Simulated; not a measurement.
# F2Eu2Ni2Se2, PBE: a self-consistent calculation at fixed positions

Program: an electronic-structure code (development build), plane waves with its own PAW datasets. The cell is a known structure type with other elements put in, at an estimated volume. It was generated, and needn't be a real material.

## Input

Lengths are in Å, energies in eV and positions fractional. Keys for the starting density, mixing and convergence are left out.

```yaml
crystal:
  lattice:
    - [3.991491, 0.0, 0.0]
    - [0.0, 3.991491, 0.0]
    - [0.0, 0.0, 8.672663]
  atoms:
    - { symbol: F, position: [0.25, 0.75, 0.5] }
    - { symbol: F, position: [0.75, 0.25, 0.5] }
    - { symbol: Eu, position: [0.25, 0.25, 0.1635] }
    - { symbol: Eu, position: [0.75, 0.75, 0.8365] }
    - { symbol: Ni, position: [0.25, 0.75, 0.0] }
    - { symbol: Ni, position: [0.75, 0.25, 0.0] }
    - { symbol: Se, position: [0.25, 0.25, 0.6698] }
    - { symbol: Se, position: [0.75, 0.75, 0.3302] }
kpoints:
  mp_grid: { grid: [5, 5, 2], shift: [0.5, 0.5, 0.0] }
magnetization:
  spin_polarized: false
scf:
  occupations: { method: fermi_dirac }
  lower_state_search: "off"
hamiltonian:
  pseudopotentials: { kind: paw }
  xc: pbe
basis:
  ecutwfc: 420
```

## Result

- Free energy: -41751.0947 eV per cell, -5218.8868 eV per atom (its zero depends on the PAW datasets)
- Energy extrapolated to zero smearing: -41750.3882 eV per cell
- Valence electrons: 116
- k-points at the start of the run: 12
- Spin: not polarised

Electrons near each atom are the smooth valence density's integral over a sphere (radii in Å: F 0.96, Eu 1.40, Ni 1.38, Se 1.40). The spheres may overlap, only waves up to 11 Å⁻¹ are summed, and the values aren't ionic charges.

| Atom | Electrons |
|---|---|
| F 1 | 6.59 |
| F 2 | 6.59 |
| Eu 3 | 15.12 |
| Eu 4 | 15.12 |
| Ni 5 | 17.91 |
| Ni 6 | 17.91 |
| Se 7 | 14.65 |
| Se 8 | 14.65 |

Long-wave Fourier components of the smooth valence density, as its integral over the cell times exp(-iG·r), in electrons:

| h k l | d, Å | Re | Im |
|---|---|---|---|
| 0 0 1 | 8.673 | 22.5 | 0.00 |
| 0 0 2 | 4.336 | 18.2 | 0.00 |
| 0 1 1 | 3.626 | 2.12 | 0.00 |
| 0 1 -1 | 3.626 | -2.12 | 0.00 |
| 1 0 1 | 3.626 | 2.12 | 0.00 |
| 1 0 -1 | 3.626 | -2.12 | 0.00 |
| 0 1 2 | 2.937 | -34.7 | 0.00 |
| 0 1 -2 | 2.937 | 34.7 | 0.00 |
| 1 0 2 | 2.937 | -34.7 | 0.00 |
| 1 0 -2 | 2.937 | 34.7 | 0.00 |
| 0 0 3 | 2.891 | 18.4 | 0.00 |
| 1 1 0 | 2.822 | -1.77 | 0.00 |
| 1 -1 0 | 2.822 | 1.77 | 0.00 |
| 1 1 1 | 2.684 | 16.0 | 0.00 |

This state isn't known to be the ground state.
